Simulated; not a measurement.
# ReAg2Cl6, PBE: a self-consistent calculation at fixed positions

Program: an electronic-structure code (development build), plane waves with its own PAW datasets. The cell is strained, with displaced atoms. It was generated, and needn't be a real material.

## Input

Lengths are in Å, energies in eV and positions fractional. Keys for the starting density, mixing and convergence are left out.

```yaml
crystal:
  lattice:
    - [6.700687, 0.00649, -0.12572]
    - [-3.344723, 5.875475, 0.141443]
    - [-3.455134, 2.033315, 5.906897]
  atoms:
    - { symbol: Re, position: [0.46818, 0.508965, 0.487855] }
    - { symbol: Ag, position: [0.786169, 0.231971, 0.319368] }
    - { symbol: Ag, position: [0.243884, 0.737606, 0.683401] }
    - { symbol: Cl, position: [0.362949, 0.245775, 0.262116] }
    - { symbol: Cl, position: [0.761116, 0.824283, 0.30238] }
    - { symbol: Cl, position: [0.155193, 0.653035, 0.256608] }
    - { symbol: Cl, position: [0.629305, 0.688396, 0.750636] }
    - { symbol: Cl, position: [0.31408, 0.17253, 0.713729] }
    - { symbol: Cl, position: [0.79791, 0.39476, 0.673201] }
kpoints:
  mp_grid: { grid: [4, 3, 3], shift: [0.5, 0.0, 0.0] }
magnetization:
  spin_polarized: false
scf:
  occupations: { method: fermi_dirac }
  lower_state_search: "off"
hamiltonian:
  pseudopotentials: { kind: paw }
  xc: pbe
basis:
  ecutwfc: 420
```

## Result

- Free energy: -32528.8351 eV per cell, -3614.3150 eV per atom (its zero depends on the PAW datasets)
- Energy extrapolated to zero smearing: -32528.6960 eV per cell
- Valence electrons: 95
- k-points at the start of the run: 18
- Spin: not polarised

Electrons near each atom are the smooth valence density's integral over a sphere (radii in Å: Re 1.40, Ag 1.40, Cl 1.28). The spheres may overlap, only waves up to 11 Å⁻¹ are summed, and the values aren't ionic charges.

| Atom | Electrons |
|---|---|
| Re 1 | 14.05 |
| Ag 2 | 17.78 |
| Ag 3 | 17.81 |
| Cl 4 | 6.16 |
| Cl 5 | 6.23 |
| Cl 6 | 6.29 |
| Cl 7 | 6.30 |
| Cl 8 | 6.40 |
| Cl 9 | 6.36 |

Long-wave Fourier components of the smooth valence density, as its integral over the cell times exp(-iG·r), in electrons:

| h k l | d, Å | Re | Im |
|---|---|---|---|
| 0 0 1 | 5.813 | -32.8 | -1.37 |
| 1 -1 -1 | 5.591 | -6.93 | -2.75 |
| 0 1 0 | 5.525 | -16.1 | 1.46 |
| 1 0 0 | 5.494 | -12.1 | -1.79 |
| 0 1 1 | 4.935 | -10.9 | -3.83 |
| 1 0 -1 | 4.887 | -12.2 | 5.72 |
| 1 -1 0 | 4.738 | -12.3 | 2.16 |
| 1 -1 -2 | 3.566 | 28.2 | -2.62 |
| 1 0 1 | 3.459 | 26.5 | -5.03 |
| 0 1 -1 | 3.458 | 29.8 | 4.44 |
| 1 1 0 | 3.386 | 26.7 | 1.97 |
| 1 -2 -1 | 3.378 | 23.0 | -3.93 |
| 2 -1 -1 | 3.349 | 26.1 | -4.42 |
| 0 1 2 | 3.035 | 8.04 | 1.98 |

This state isn't known to be the ground state.
